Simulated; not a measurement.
# RuScO3, r2SCAN with spin-orbit coupling: a self-consistent calculation at fixed positions

Program: an electronic-structure code (development build), plane waves with its own PAW datasets. The cell is a known structure type with other elements put in, at an estimated volume. It was generated, and needn't be a real material.

## Input

Lengths are in Å, energies in eV and positions fractional. Keys for the starting density, mixing and convergence are left out.

```yaml
crystal:
  lattice:
    - [3.669377, 0.0, 0.0]
    - [0.0, 3.669377, 0.0]
    - [0.0, 0.0, 3.669377]
  atoms:
    - { symbol: Ru, position: [0.0, 0.0, 0.0], spin: 2, spin_axis: [0.76327, -0.01428, -0.64592] }
    - { symbol: Sc, position: [0.5, 0.5, 0.5] }
    - { symbol: O, position: [0.0, 0.5, 0.5] }
    - { symbol: O, position: [0.5, 0.0, 0.5] }
    - { symbol: O, position: [0.5, 0.5, 0.0] }
kpoints:
  mp_grid: { grid: [5, 5, 5], shift: [0.5, 0.5, 0.5] }
magnetization:
  noncollinear: true
  spin_orbit: true
scf:
  occupations: { method: fermi_dirac }
hamiltonian:
  pseudopotentials: { kind: paw_fr }
  xc: r2scan
basis:
  ecutwfc: 500
```

## Result

- Free energy: -9726.0069 eV per cell, -1945.2014 eV per atom (its zero depends on the PAW datasets)
- Energy extrapolated to zero smearing: -9725.9808 eV per cell
- Valence electrons: 45
- k-points at the start of the run: 63
- Spin: spinor wavefunctions
- Total spin moment of the cell: about (3.8, -0.1, -3.2) μB

Electrons near each atom are the smooth valence density's integral over a sphere (radii in Å: Ru 1.40, Sc 1.40, O 0.95). The spheres may overlap, only waves up to 11 Å⁻¹ are summed, and the values aren't ionic charges. The spin moments are the program's own, under a smooth weight round each atom that overlaps its neighbours', so an atom can show some of a neighbour's spin and they needn't add up to the total.

| Atom | Electrons | Spin moment (x, y, z), μB |
|---|---|---|
| Ru 1 | 14.19 | 2.44, -0.05, -2.06 |
| Sc 2 | 12.60 | 0.09, 0.00, -0.08 |
| O 3 | 5.85 | 0.34, -0.01, -0.29 |
| O 4 | 5.85 | 0.34, -0.01, -0.29 |
| O 5 | 5.85 | 0.34, -0.01, -0.29 |

Long-wave Fourier components of the smooth valence density, as its integral over the cell times exp(-iG·r), in electrons:

| h k l | d, Å | Re | Im |
|---|---|---|---|
| 0 0 1 | 3.669 | -1.53 | 0.00 |
| 0 1 0 | 3.669 | -1.54 | 0.00 |
| 1 0 0 | 3.669 | -1.53 | 0.00 |
| 0 1 1 | 2.595 | 9.81 | 0.00 |
| 0 1 -1 | 2.595 | 9.81 | 0.00 |
| 1 0 1 | 2.595 | 9.81 | 0.00 |
| 1 0 -1 | 2.595 | 9.81 | 0.00 |
| 1 1 0 | 2.595 | 9.81 | 0.00 |
| 1 -1 0 | 2.595 | 9.81 | 0.00 |
| 1 1 1 | 2.119 | 11.9 | 0.00 |
| 1 1 -1 | 2.119 | 11.9 | 0.00 |
| 1 -1 1 | 2.119 | 11.9 | 0.00 |
| 1 -1 -1 | 2.119 | 11.9 | 0.00 |
| 0 0 2 | 1.835 | 16.8 | 0.00 |

This state isn't known to be the ground state.
